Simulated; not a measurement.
# Mo3S8Ga, a composed functional: a self-consistent calculation at fixed positions

Program: an electronic-structure code (development build), plane waves with its own PAW datasets. The cell is a crystal's, with a point defect. It was generated, and needn't be a real material.

## Input

Lengths are in Å, energies in eV and positions fractional. Keys for the starting density, mixing and convergence are left out.

```yaml
crystal:
  lattice:
    - [-0.077279, 4.913016, 4.859949]
    - [4.877506, -0.015881, 4.798552]
    - [4.790458, 4.764571, 0.071166]
  atoms:
    - { symbol: Mo, position: [0.830673, 0.405112, 0.395647] }
    - { symbol: Mo, position: [0.397587, 0.408051, 0.810484] }
    - { symbol: Mo, position: [0.420177, 0.798908, 0.39416] }
    - { symbol: S, position: [0.630522, 0.656704, 0.615757] }
    - { symbol: S, position: [0.096818, 0.659012, 0.621265] }
    - { symbol: S, position: [0.654785, 0.614981, 0.075546] }
    - { symbol: S, position: [0.621949, 0.112475, 0.635055] }
    - { symbol: S, position: [0.145449, 0.108614, 0.14811] }
    - { symbol: S, position: [0.564683, 0.132731, 0.162743] }
    - { symbol: S, position: [0.1543, 0.115337, 0.596857] }
    - { symbol: S, position: [0.153601, 0.571684, 0.121971] }
    - { symbol: Ga, position: [0.992263, 0.013021, 0.000153] }
kpoints:
  mp_grid: { grid: [3, 3, 4], shift: [0.0, 0.0, 0.5] }
magnetization:
  spin_polarized: false
scf:
  occupations: { method: fermi_dirac }
  lower_state_search: "off"
hamiltonian:
  pseudopotentials: { kind: paw }
  xc:
    exchange: { pbe: { weight: 1.0, kappa: 0.843, mu: 0.1743 } }
    correlation: pbe
basis:
  ecutwfc: 420
```

## Result

- Free energy: -25691.2629 eV per cell, -2140.9386 eV per atom (its zero depends on the PAW datasets)
- Energy extrapolated to zero smearing: -25691.1646 eV per cell
- Valence electrons: 103
- k-points at the start of the run: 18
- Spin: not polarised

Electrons near each atom are the smooth valence density's integral over a sphere (radii in Å: Mo 1.40, S 1.32, Ga 1.40). The spheres may overlap, only waves up to 11 Å⁻¹ are summed, and the values aren't ionic charges.

| Atom | Electrons |
|---|---|
| Mo 1 | 12.73 |
| Mo 2 | 12.88 |
| Mo 3 | 13.08 |
| S 4 | 5.77 |
| S 5 | 5.29 |
| S 6 | 5.20 |
| S 7 | 5.28 |
| S 8 | 5.41 |
| S 9 | 5.37 |
| S 10 | 5.37 |
| S 11 | 5.43 |
| Ga 12 | 12.21 |

Long-wave Fourier components of the smooth valence density, as its integral over the cell times exp(-iG·r), in electrons:

| h k l | d, Å | Re | Im |
|---|---|---|---|
| 1 0 0 | 5.695 | -3.98 | -3.58 |
| 0 1 0 | 5.599 | -3.41 | -2.28 |
| 1 1 1 | 5.577 | -14.1 | 23.5 |
| 0 0 1 | 5.468 | -3.58 | -3.99 |
| 0 1 1 | 4.870 | 13.3 | -11.7 |
| 1 0 1 | 4.843 | 15.8 | -10.5 |
| 1 1 0 | 4.792 | 13.2 | -11.6 |
| 1 -1 0 | 3.494 | 4.91 | 1.40 |
| 2 1 1 | 3.454 | 18.8 | -5.21 |
| 1 2 1 | 3.421 | 19.4 | -8.97 |
| 1 0 -1 | 3.411 | 3.96 | -0.16 |
| 1 1 2 | 3.378 | 19.2 | -6.81 |
| 0 1 -1 | 3.361 | 4.04 | -1.67 |
| 2 0 1 | 2.969 | 10.3 | -3.57 |

This state isn't known to be the ground state.
